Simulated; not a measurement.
# BaMoP2O7F, r2SCAN: a self-consistent calculation at fixed positions

Program: an electronic-structure code (development build), plane waves with its own PAW datasets. The cell is a crystal's, with a point defect. It was generated, and needn't be a real material.

## Input

Lengths are in Å, energies in eV and positions fractional. Keys for the starting density, mixing and convergence are left out.

```yaml
crystal:
  lattice:
    - [4.084848, 2.664316, -0.006388]
    - [4.071769, -2.64396, -0.138888]
    - [0.784534, -0.194003, -7.84983]
  atoms:
    - { symbol: Ba, position: [0.998505, 0.994517, 0.008155] }
    - { symbol: Mo, position: [0.993194, 0.996642, 0.510338] }
    - { symbol: P, position: [0.65213, 0.604205, 0.716603] }
    - { symbol: P, position: [0.35093, 0.370801, 0.288729] }
    - { symbol: O, position: [0.278486, 0.784911, 0.680765] }
    - { symbol: F, position: [0.231676, 0.711921, 0.321435] }
    - { symbol: O, position: [0.715669, 0.236858, 0.302699] }
    - { symbol: O, position: [0.74555, 0.31143, 0.690723] }
    - { symbol: O, position: [0.772757, 0.767147, 0.563397] }
    - { symbol: O, position: [0.232989, 0.229534, 0.43995] }
    - { symbol: O, position: [0.695321, 0.684927, 0.88817] }
    - { symbol: O, position: [0.309611, 0.306405, 0.109888] }
kpoints:
  mp_grid: { grid: [4, 4, 3], shift: [0.5, 0.0, 0.5] }
magnetization:
  spin_polarized: false
scf:
  occupations: { method: fermi_dirac }
  lower_state_search: "off"
hamiltonian:
  pseudopotentials: { kind: paw }
  xc: r2scan
basis:
  ecutwfc: 500
```

## Result

- Free energy: -17245.1719 eV per cell, -1437.0977 eV per atom (its zero depends on the PAW datasets)
- Energy extrapolated to zero smearing: -17245.0728 eV per cell
- Valence electrons: 83
- k-points at the start of the run: 24
- Spin: not polarised

Electrons near each atom are the smooth valence density's integral over a sphere (radii in Å: Ba 1.40, Mo 1.40, P 1.39, O 0.95, F 0.96). The spheres may overlap, only waves up to 11 Å⁻¹ are summed, and the values aren't ionic charges.

| Atom | Electrons |
|---|---|
| Ba 1 | 7.31 |
| Mo 2 | 13.49 |
| P 3 | 10.26 |
| P 4 | 9.53 |
| O 5 | 5.89 |
| F 6 | 6.91 |
| O 7 | 5.86 |
| O 8 | 6.17 |
| O 9 | 6.02 |
| O 10 | 6.03 |
| O 11 | 5.92 |
| O 12 | 5.88 |

Long-wave Fourier components of the smooth valence density, as its integral over the cell times exp(-iG·r), in electrons:

| h k l | d, Å | Re | Im |
|---|---|---|---|
| 0 0 1 | 7.827 | -17.4 | -0.16 |
| 1 0 0 | 4.458 | 8.81 | -0.15 |
| 0 1 0 | 4.416 | 7.26 | 0.90 |
| 1 1 0 | 4.051 | 16.9 | 0.54 |
| 0 1 1 | 4.033 | -20.3 | -1.29 |
| 0 0 2 | 3.914 | 4.46 | -1.33 |
| 1 0 1 | 3.912 | -21.9 | 0.96 |
| 1 0 -1 | 3.837 | 7.14 | 0.99 |
| 1 1 1 | 3.783 | 5.83 | -0.78 |
| 0 1 -1 | 3.683 | 5.44 | -1.16 |
| 1 1 -1 | 3.437 | -21.9 | -0.09 |
| 0 1 2 | 3.096 | 12.7 | -1.04 |
| 1 1 2 | 2.996 | -6.91 | 0.09 |
| 1 0 2 | 2.975 | 13.7 | -1.39 |

This state isn't known to be the ground state.
